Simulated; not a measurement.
# Ag3Yb3Ge3, r2SCAN: a self-consistent calculation at fixed positions

Program: an electronic-structure code (development build), plane waves with its own PAW datasets. The cell is a known structure type with other elements put in, at an estimated volume. It was generated, and needn't be a real material.

## Input

Lengths are in Å, energies in eV and positions fractional. Keys for the starting density, mixing and convergence are left out.

```yaml
crystal:
  lattice:
    - [6.911527, 0.0, 0.0]
    - [-3.455763, 5.985558, 0.0]
    - [0.0, 0.0, 4.000225]
  atoms:
    - { symbol: Ag, position: [0.0, 0.0, 0.0] }
    - { symbol: Yb, position: [0.5867, 0.0, 0.0] }
    - { symbol: Yb, position: [0.4133, 0.4133, 0.0] }
    - { symbol: Yb, position: [0.0, 0.5867, 0.0] }
    - { symbol: Ge, position: [0.2467, 0.0, 0.5] }
    - { symbol: Ge, position: [0.7533, 0.7533, 0.5] }
    - { symbol: Ge, position: [0.0, 0.2467, 0.5] }
    - { symbol: Ag, position: [0.3333, 0.6667, 0.5] }
    - { symbol: Ag, position: [0.6667, 0.3333, 0.5] }
kpoints:
  mp_grid: { grid: [3, 3, 5], shift: [0.0, 0.0, 0.0] }
magnetization:
  spin_polarized: false
scf:
  occupations: { method: cold, width: 0.142 }
hamiltonian:
  pseudopotentials: { kind: paw }
  xc: r2scan
basis:
  ecutwfc: 500
```

## Result

- Free energy: -77140.5238 eV per cell, -8571.1693 eV per atom (its zero depends on the PAW datasets)
- Energy extrapolated to zero smearing: -77140.6729 eV per cell
- Valence electrons: 171
- k-points at the start of the run: 12
- Spin: not polarised

Electrons near each atom are the smooth valence density's integral over a sphere (radii in Å: Ag 1.40, Yb 1.40, Ge 1.40). The spheres may overlap, only waves up to 11 Å⁻¹ are summed, and the values aren't ionic charges.

| Atom | Electrons |
|---|---|
| Ag 1 | 18.52 |
| Yb 2 | 22.20 |
| Yb 3 | 22.20 |
| Yb 4 | 22.20 |
| Ge 5 | 13.04 |
| Ge 6 | 13.04 |
| Ge 7 | 13.04 |
| Ag 8 | 18.45 |
| Ag 9 | 18.45 |

Long-wave Fourier components of the smooth valence density, as its integral over the cell times exp(-iG·r), in electrons:

| h k l | d, Å | Re | Im |
|---|---|---|---|
| 0 1 0 | 5.986 | -2.15 | 0.00 |
| 1 0 0 | 5.986 | -2.15 | 0.00 |
| 1 -1 0 | 5.986 | -2.17 | 0.00 |
| 0 0 1 | 4.000 | 8.54 | 0.00 |
| 1 1 0 | 3.456 | 9.35 | 13.7 |
| 1 -2 0 | 3.456 | 9.35 | 13.7 |
| 2 -1 0 | 3.456 | 9.35 | -13.7 |
| 0 1 1 | 3.326 | 4.01 | 0.00 |
| 0 1 -1 | 3.326 | 4.01 | 0.00 |
| 1 0 1 | 3.326 | 4.01 | 0.00 |
| 1 0 -1 | 3.326 | 4.01 | 0.00 |
| 1 -1 1 | 3.326 | 4.03 | 0.00 |
| 1 -1 -1 | 3.326 | 4.03 | 0.00 |
| 0 2 0 | 2.993 | 21.8 | 0.00 |

This state isn't known to be the ground state.
